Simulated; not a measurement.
# Ni2HoSi2, PBE: a self-consistent calculation at fixed positions

Program: an electronic-structure code (development build), plane waves with its own PAW datasets. The cell matches entry 1537823 of the Crystallography Open Database, at 1.010 times its volume per atom.

## Input

Lengths are in Å, energies in eV and positions fractional. Keys for the starting density, mixing and convergence are left out.

```yaml
crystal:
  lattice:
    - [0.0, 3.951323, 0.0]
    - [3.951323, 0.0, 0.0]
    - [1.975662, 1.975662, -4.779616]
  atoms:
    - { symbol: Ni, position: [0.75, 0.25, 0.5] }
    - { symbol: Ni, position: [0.25, 0.75, 0.5] }
    - { symbol: Ho, position: [0.0, 0.0, 0.0] }
    - { symbol: Si, position: [0.39, 0.39, 0.22] }
    - { symbol: Si, position: [0.61, 0.61, 0.78] }
kpoints:
  mp_grid: { grid: [5, 5, 4], shift: [0.5, 0.5, 0.0] }
magnetization:
  spin_polarized: false
scf:
  occupations: { method: fermi_dirac }
  lower_state_search: "off"
hamiltonian:
  pseudopotentials: { kind: paw }
  xc: pbe
basis:
  ecutwfc: 420
```

## Result

- Free energy: -24271.4620 eV per cell, -4854.2924 eV per atom (its zero depends on the PAW datasets)
- Energy extrapolated to zero smearing: -24271.0937 eV per cell
- Valence electrons: 65
- k-points at the start of the run: 33
- Spin: not polarised

Electrons near each atom are the smooth valence density's integral over a sphere (radii in Å: Ni 1.38, Ho 1.40, Si 1.40). The spheres may overlap, only waves up to 11 Å⁻¹ are summed, and the values aren't ionic charges.

| Atom | Electrons |
|---|---|
| Ni 1 | 17.83 |
| Ni 2 | 17.83 |
| Ho 3 | 19.06 |
| Si 4 | 3.87 |
| Si 5 | 3.87 |

Long-wave Fourier components of the smooth valence density, as its integral over the cell times exp(-iG·r), in electrons:

| h k l | d, Å | Re | Im |
|---|---|---|---|
| 0 0 1 | 4.780 | -13.8 | 0.00 |
| 0 1 0 | 3.652 | 12.6 | 0.00 |
| 0 1 1 | 3.652 | 12.6 | 0.00 |
| 1 0 0 | 3.652 | 12.6 | 0.00 |
| 1 0 1 | 3.652 | 12.6 | 0.00 |
| 1 1 1 | 2.794 | -11.7 | 0.00 |
| 1 -1 0 | 2.794 | -11.7 | 0.00 |
| 0 1 2 | 2.480 | 12.1 | 0.00 |
| 0 1 -1 | 2.480 | 12.1 | 0.00 |
| 1 0 2 | 2.480 | 12.1 | 0.00 |
| 1 0 -1 | 2.480 | 12.1 | 0.00 |
| 1 1 0 | 2.412 | 35.6 | 0.00 |
| 1 1 2 | 2.412 | 35.6 | 0.00 |
| 1 -1 1 | 2.412 | 35.6 | 0.00 |

This state isn't known to be the ground state.
